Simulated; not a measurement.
# H6Cs2Be2, PBE: a self-consistent calculation at fixed positions

Program: an electronic-structure code (development build), plane waves with its own PAW datasets. The cell is strained, with displaced atoms. It was generated, and needn't be a real material.

## Input

Lengths are in Å, energies in eV and positions fractional. Keys for the starting density, mixing and convergence are left out.

```yaml
crystal:
  lattice:
    - [5.047892, 0.004671, 0.001899]
    - [0.00544, 5.873022, -0.006688]
    - [-2.394308, -0.010626, 7.382282]
  atoms:
    - { symbol: H, position: [0.902755, 0.255414, 0.64001] }
    - { symbol: H, position: [0.102426, 0.752247, 0.351112] }
    - { symbol: Cs, position: [0.180842, 0.745761, 0.763079] }
    - { symbol: Cs, position: [0.813271, 0.253433, 0.223167] }
    - { symbol: H, position: [0.70125, 0.452196, 0.835184] }
    - { symbol: H, position: [0.297887, 0.96186, 0.172464] }
    - { symbol: H, position: [0.304103, 0.545102, 0.189066] }
    - { symbol: H, position: [0.691529, 0.055053, 0.826934] }
    - { symbol: Be, position: [0.756274, 0.249719, 0.755673] }
    - { symbol: Be, position: [0.24679, 0.742166, 0.245793] }
kpoints:
  mp_grid: { grid: [4, 3, 3], shift: [0.5, 0.0, 0.0] }
magnetization:
  spin_polarized: false
scf:
  occupations: { method: fermi_dirac }
  lower_state_search: "off"
hamiltonian:
  pseudopotentials: { kind: paw }
  xc: pbe
basis:
  ecutwfc: 420
```

## Result

- Free energy: -11623.1403 eV per cell, -1162.3140 eV per atom (its zero depends on the PAW datasets)
- Energy extrapolated to zero smearing: -11623.1403 eV per cell
- Valence electrons: 28
- k-points at the start of the run: 18
- Spin: not polarised

Electrons near each atom are the smooth valence density's integral over a sphere (radii in Å: H 0.66, Cs 1.40, Be 1.31). The spheres may overlap, only waves up to 11 Å⁻¹ are summed, and the values aren't ionic charges.

| Atom | Electrons |
|---|---|
| H 1 | 0.73 |
| H 2 | 0.76 |
| Cs 3 | 6.68 |
| Cs 4 | 6.69 |
| H 5 | 0.70 |
| H 6 | 0.68 |
| H 7 | 0.74 |
| H 8 | 0.72 |
| Be 9 | 2.39 |
| Be 10 | 2.48 |

Long-wave Fourier components of the smooth valence density, as its integral over the cell times exp(-iG·r), in electrons:

| h k l | d, Å | Re | Im |
|---|---|---|---|
| 0 0 1 | 7.383 | 2.56 | -0.05 |
| 0 1 0 | 5.873 | -0.39 | -0.12 |
| 1 0 0 | 4.802 | 5.00 | 0.05 |
| 1 0 -1 | 4.750 | -4.54 | 0.36 |
| 0 1 -1 | 4.601 | 5.96 | -0.56 |
| 0 1 1 | 4.591 | -5.89 | -0.49 |
| 1 1 0 | 3.720 | 11.6 | 0.16 |
| 1 -1 0 | 3.716 | -11.8 | -0.17 |
| 1 1 -1 | 3.698 | 3.38 | -0.06 |
| 0 0 2 | 3.692 | -12.6 | -0.54 |
| 1 -1 -1 | 3.689 | -3.18 | 0.07 |
| 1 0 1 | 3.556 | 0.54 | 0.59 |
| 1 0 -2 | 3.493 | -2.78 | 0.68 |
| 0 1 -2 | 3.129 | 2.57 | -0.12 |

This state isn't known to be the ground state.
